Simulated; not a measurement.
# CoCl2, PBEsol: a self-consistent calculation at fixed positions

Program: an electronic-structure code (development build), plane waves with its own PAW datasets. The cell is a known structure type with other elements put in, then strained and with its atoms displaced. It was generated, and needn't be a real material.

## Input

Lengths are in Å, energies in eV and positions fractional. Keys for the starting density, mixing and convergence are left out.

```yaml
crystal:
  lattice:
    - [3.50551, -0.03607, -0.024746]
    - [-1.783993, 3.116166, 0.052573]
    - [-0.040807, 0.076544, 5.867494]
  atoms:
    - { symbol: Co, position: [0.959795, 0.991881, 0.005354] }
    - { symbol: Cl, position: [0.669669, 0.354754, 0.21912] }
    - { symbol: Cl, position: [0.322254, 0.680707, 0.775255] }
kpoints:
  mp_grid: { grid: [6, 6, 3], shift: [0.0, 0.0, 0.0] }
magnetization:
  spin_polarized: false
scf:
  occupations: { method: fermi_dirac }
  lower_state_search: "off"
hamiltonian:
  pseudopotentials: { kind: paw }
  xc: pbesol
basis:
  ecutwfc: 420
```

## Result

- Free energy: -7215.5543 eV per cell, -2405.1848 eV per atom (its zero depends on the PAW datasets)
- Energy extrapolated to zero smearing: -7215.4593 eV per cell
- Valence electrons: 31
- k-points at the start of the run: 56
- Spin: not polarised

Electrons near each atom are the smooth valence density's integral over a sphere (radii in Å: Co 1.39, Cl 1.28). The spheres may overlap, only waves up to 11 Å⁻¹ are summed, and the values aren't ionic charges.

| Atom | Electrons |
|---|---|
| Co 1 | 16.43 |
| Cl 2 | 6.19 |
| Cl 3 | 6.17 |

Long-wave Fourier components of the smooth valence density, as its integral over the cell times exp(-iG·r), in electrons:

| h k l | d, Å | Re | Im |
|---|---|---|---|
| 0 0 1 | 5.866 | 17.5 | -0.47 |
| 0 1 0 | 3.097 | 8.97 | 1.08 |
| 1 -1 0 | 3.077 | 8.76 | 2.04 |
| 1 0 0 | 3.024 | 8.95 | 3.07 |
| 0 0 2 | 2.933 | 6.17 | -1.06 |
| 0 1 1 | 2.768 | 6.34 | 0.76 |
| 1 -1 -1 | 2.753 | 16.1 | 3.33 |
| 0 1 -1 | 2.710 | 16.2 | 0.45 |
| 1 -1 1 | 2.697 | 6.28 | 1.14 |
| 1 0 1 | 2.689 | 16.1 | 2.76 |
| 1 0 -1 | 2.687 | 5.79 | 3.33 |
| 0 1 2 | 2.157 | 10.8 | -0.21 |
| 1 -1 -2 | 2.150 | 12.5 | 2.99 |
| 1 0 2 | 2.106 | 12.2 | 2.00 |

This state isn't known to be the ground state.
